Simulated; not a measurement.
# COH, a composed functional: a self-consistent calculation at fixed positions

Program: an electronic-structure code (development build), plane waves with its own PAW datasets. The system is an isolated atom, molecule or cluster in a periodic box.

## Input

Lengths are in Å, energies in eV and positions fractional. Keys for the starting density, mixing and convergence are left out.

```yaml
crystal:
  lattice:
    - [10.753291, 0.0, 0.0]
    - [0.0, 9.527314, 0.0]
    - [0.0, 0.0, 9.697111]
  atoms:
    - { symbol: C, position: [0.499858412, 0.48609729, 0.461059888], spin: 1.0 }
    - { symbol: O, position: [0.4086594, 0.49471303, 0.538940112] }
    - { symbol: H, position: [0.5913406, 0.51390271, 0.493896488] }
kpoints:
  mp_grid: { grid: [1, 1, 1], shift: [0.0, 0.0, 0.0] }
magnetization:
  spin_polarized: true
scf:
  occupations: { method: gaussian, width: 0.0973 }
hamiltonian:
  pseudopotentials: { kind: paw }
  xc: { exchange: { rpw86: 0.69, b88: 0.31 }, correlation: lda }
basis:
  ecutwfc: 420
```

## Result

- Free energy: -852.5953 eV per cell, -284.1984 eV per atom (its zero depends on the PAW datasets)
- Energy extrapolated to zero smearing: -852.5953 eV per cell
- Valence electrons: 11
- k-points at the start of the run: 1
- Spin: collinear
- Total spin moment of the cell: about 1.0 μB

Electrons near each atom are the smooth valence density's integral over a sphere (radii in Å: C 1.06, O 0.95, H 0.66). The spheres may overlap, only waves up to 11 Å⁻¹ are summed, and the values aren't ionic charges. The spin moments are the program's own, from other spheres that don't overlap.

| Atom | Electrons | Spin moment, μB |
|---|---|---|
| C 1 | 4.57 | 0.11 |
| O 2 | 5.80 | 0.18 |
| H 3 | 0.89 | 0.06 |

Long-wave Fourier components of the smooth valence density, as its integral over the cell times exp(-iG·r), in electrons:

| h k l | d, Å | Re | Im |
|---|---|---|---|
| 1 0 0 | 10.753 | -9.50 | -2.83 |
| 0 0 1 | 9.697 | -10.2 | 0.48 |
| 0 1 0 | 9.527 | -10.5 | -0.47 |
| 1 0 1 | 7.201 | 9.58 | 2.37 |
| 1 0 -1 | 7.201 | 8.00 | 2.89 |
| 1 1 0 | 7.131 | 8.91 | 3.15 |
| 1 -1 0 | 7.131 | 9.20 | 2.29 |
| 0 1 1 | 6.796 | 9.68 | -0.06 |
| 0 1 -1 | 6.796 | 9.79 | 0.90 |
| 1 1 1 | 5.745 | -8.96 | -2.67 |
| 1 1 -1 | 5.745 | -7.56 | -3.16 |
| 1 -1 1 | 5.745 | -9.36 | -1.86 |
| 1 -1 -1 | 5.745 | -7.71 | -2.44 |
| 2 0 0 | 5.377 | 5.81 | 4.32 |

This state isn't known to be the ground state.
